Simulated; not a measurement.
# Pb2Se2, a composed functional: a self-consistent calculation at fixed positions

Program: an electronic-structure code (development build), plane waves with its own PAW datasets. The cell is strained, with displaced atoms. It was generated, and needn't be a real material.

## Input

Lengths are in Å, energies in eV and positions fractional. Keys for the starting density, mixing and convergence are left out.

```yaml
crystal:
  lattice:
    - [-3.012066, 6.09601, 3.242344]
    - [2.88719, -0.027906, 3.17328]
    - [2.931856, 3.044185, -0.072571]
  atoms:
    - { symbol: Pb, position: [0.001322, 0.992812, 0.000746] }
    - { symbol: Pb, position: [0.497755, 0.477682, 0.004974] }
    - { symbol: Se, position: [0.251385, 0.767638, 0.481487] }
    - { symbol: Se, position: [0.740688, 0.228688, 0.537386] }
kpoints:
  mp_grid: { grid: [2, 3, 3], shift: [0, 0, 0] }
magnetization:
  spin_polarized: false
scf:
  occupations: { method: fermi_dirac }
hamiltonian:
  pseudopotentials: { kind: paw }
  xc:
    exchange: pbe
    correlation: pbe
    exx: { coeff: 0.325, omega: 0.121 }
basis:
  ecutwfc: 420
```

## Result

The hybrid ran on the mesh above. Its free energy and density were then corrected to a 3×5×5 mesh, by adding the change that a PBE run showed between the two meshes.

- Free energy: -34766.3863 eV per cell, -8691.5966 eV per atom (its zero depends on the PAW datasets)
- Valence electrons: 60
- k-points at the start of the run: 10
- Spin: not polarised

Electrons near each atom are the smooth valence density's integral over a sphere (radii in Å: Pb 1.40, Se 1.40). The spheres may overlap, only waves up to 11 Å⁻¹ are summed, and the values aren't ionic charges.

| Atom | Electrons |
|---|---|
| Pb 1 | 11.82 |
| Pb 2 | 11.86 |
| Se 3 | 15.04 |
| Se 4 | 15.04 |

Long-wave Fourier components of the smooth valence density, as its integral over the cell times exp(-iG·r), in electrons:

| h k l | d, Å | Re | Im |
|---|---|---|---|
| 1 0 0 | 7.151 | -1.01 | -0.29 |
| 0 1 0 | 3.811 | 3.14 | -0.82 |
| 1 0 1 | 3.703 | -3.51 | 0.16 |
| 0 0 1 | 3.588 | -6.41 | 1.10 |
| 2 0 0 | 3.575 | -6.72 | -1.09 |
| 0 1 1 | 3.544 | 1.32 | -0.64 |
| 1 -1 0 | 3.521 | -6.78 | -1.85 |
| 1 1 1 | 3.479 | -6.86 | 1.86 |
| 1 1 0 | 3.225 | 38.5 | 2.34 |
| 2 0 1 | 3.053 | 37.1 | -0.39 |
| 1 -1 -1 | 2.939 | 35.9 | 0.56 |
| 1 0 -1 | 2.868 | 4.38 | 0.02 |
| 2 1 1 | 2.832 | 0.35 | -0.80 |
| 2 -1 0 | 2.757 | -1.11 | 0.29 |

This state isn't known to be the ground state.
